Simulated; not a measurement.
# Re, a composed functional: a self-consistent calculation at fixed positions

Program: an electronic-structure code (development build), plane waves with its own PAW datasets. The system is an isolated atom, molecule or cluster in a periodic box.

## Input

Lengths are in Å, energies in eV and positions fractional. Keys for the starting density, mixing and convergence are left out.

```yaml
crystal:
  lattice:
    - [10.061002, 0.0, 0.0]
    - [0.0, 10.219361, 0.0]
    - [0.0, 0.0, 10.778271]
  atoms:
    - { symbol: Re, position: [0.5, 0.5, 0.5], spin: 5.0 }
kpoints:
  mp_grid: { grid: [1, 1, 1], shift: [0.0, 0.0, 0.0] }
magnetization:
  spin_polarized: true
scf:
  occupations: { method: fermi_dirac }
hamiltonian:
  pseudopotentials: { kind: paw }
  xc: { exchange: r2scan, correlation: pbe }
basis:
  ecutwfc: 500
```

## Result

- Free energy: -10870.7573 eV per cell, -10870.7573 eV per atom (its zero depends on the PAW datasets)
- Energy extrapolated to zero smearing: -10870.7572 eV per cell
- Valence electrons: 15
- k-points at the start of the run: 1
- Spin: collinear
- Total spin moment of the cell: about 5.0 μB

Electrons near each atom are the smooth valence density's integral over a sphere (radii in Å: Re 1.40). The spheres may overlap, only waves up to 11 Å⁻¹ are summed, and the values aren't ionic charges. The spin moments are the program's own, from other spheres that don't overlap.

| Atom | Electrons | Spin moment, μB |
|---|---|---|
| Re 1 | 12.93 | 5.00 |

Long-wave Fourier components of the smooth valence density, as its integral over the cell times exp(-iG·r), in electrons:

| h k l | d, Å | Re | Im |
|---|---|---|---|
| 0 0 1 | 10.778 | -14.2 | 0.00 |
| 0 1 0 | 10.219 | -14.1 | 0.00 |
| 1 0 0 | 10.061 | -14.0 | 0.00 |
| 0 1 1 | 7.416 | 13.3 | 0.00 |
| 0 1 -1 | 7.416 | 13.3 | 0.00 |
| 1 0 1 | 7.355 | 13.3 | 0.00 |
| 1 0 -1 | 7.355 | 13.3 | 0.00 |
| 1 1 0 | 7.170 | 13.2 | 0.00 |
| 1 -1 0 | 7.170 | 13.2 | 0.00 |
| 1 1 1 | 5.970 | -12.5 | 0.00 |
| 1 1 -1 | 5.970 | -12.5 | 0.00 |
| 1 -1 1 | 5.970 | -12.5 | 0.00 |
| 1 -1 -1 | 5.970 | -12.5 | 0.00 |
| 0 0 2 | 5.389 | 12.1 | 0.00 |

This state isn't known to be the ground state.
